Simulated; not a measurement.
# GeBaP2O8, PBE: a self-consistent calculation at fixed positions

Program: an electronic-structure code (development build), plane waves with its own PAW datasets. The cell is a known structure type with other elements put in, then strained and with its atoms displaced. It was generated, and needn't be a real material.

## Input

Lengths are in Å, energies in eV and positions fractional. Keys for the starting density, mixing and convergence are left out.

```yaml
crystal:
  lattice:
    - [4.160162, 2.658034, -0.02092]
    - [4.11538, -2.588557, 0.05923]
    - [0.512549, 0.120554, -7.735285]
  atoms:
    - { symbol: Ge, position: [0.006059, 0.995603, 0.004898] }
    - { symbol: Ba, position: [0.998225, 0.00523, 0.497209] }
    - { symbol: P, position: [0.364159, 0.361844, 0.796932] }
    - { symbol: P, position: [0.638765, 0.626317, 0.206403] }
    - { symbol: O, position: [0.239466, 0.22178, 0.953897] }
    - { symbol: O, position: [0.768158, 0.767944, 0.046527] }
    - { symbol: O, position: [0.312938, 0.30627, 0.598384] }
    - { symbol: O, position: [0.692881, 0.692, 0.394177] }
    - { symbol: O, position: [0.724696, 0.23194, 0.813534] }
    - { symbol: O, position: [0.768341, 0.267772, 0.188323] }
    - { symbol: O, position: [0.271913, 0.772784, 0.181446] }
    - { symbol: O, position: [0.236604, 0.731107, 0.8099] }
kpoints:
  mp_grid: { grid: [4, 4, 3], shift: [0.5, 0.0, 0.0] }
magnetization:
  spin_polarized: false
scf:
  occupations: { method: fermi_dirac }
  lower_state_search: "off"
hamiltonian:
  pseudopotentials: { kind: paw }
  xc: pbe
basis:
  ecutwfc: 420
```

## Result

- Free energy: -16302.5508 eV per cell, -1358.5459 eV per atom (its zero depends on the PAW datasets)
- Energy extrapolated to zero smearing: -16302.5508 eV per cell
- Valence electrons: 82
- k-points at the start of the run: 24
- Spin: not polarised

Electrons near each atom are the smooth valence density's integral over a sphere (radii in Å: Ge 1.40, Ba 1.40, P 1.39, O 0.95). The spheres may overlap, only waves up to 11 Å⁻¹ are summed, and the values aren't ionic charges.

| Atom | Electrons |
|---|---|
| Ge 1 | 13.75 |
| Ba 2 | 7.35 |
| P 3 | 8.18 |
| P 4 | 8.38 |
| O 5 | 5.85 |
| O 6 | 5.82 |
| O 7 | 5.75 |
| O 8 | 5.81 |
| O 9 | 5.81 |
| O 10 | 5.87 |
| O 11 | 5.82 |
| O 12 | 5.81 |

Long-wave Fourier components of the smooth valence density, as the integral over the cell of the density times exp(-iG·r), in electrons:

| h k l | d, Å | Re | Im |
|---|---|---|---|
| 0 0 1 | 7.735 | 17.7 | -0.66 |
| 1 0 0 | 4.457 | 9.85 | -0.30 |
| 0 1 0 | 4.397 | 11.1 | 0.01 |
| 1 1 0 | 4.130 | 17.8 | -0.39 |
| 1 0 1 | 3.964 | 20.7 | -1.35 |
| 0 0 2 | 3.867 | 8.84 | -0.58 |
| 0 1 1 | 3.835 | 20.8 | 0.42 |
| 0 1 -1 | 3.811 | -2.60 | 0.95 |
| 1 0 -1 | 3.767 | -3.51 | 0.28 |
| 1 1 1 | 3.739 | -2.45 | -0.50 |
| 1 1 -1 | 3.554 | 21.1 | -0.16 |
| 1 0 2 | 3.010 | 12.0 | -1.56 |
| 0 1 2 | 2.914 | 12.5 | -0.55 |
| 1 1 2 | 2.913 | -5.84 | -0.72 |

This state isn't known to be the ground state.
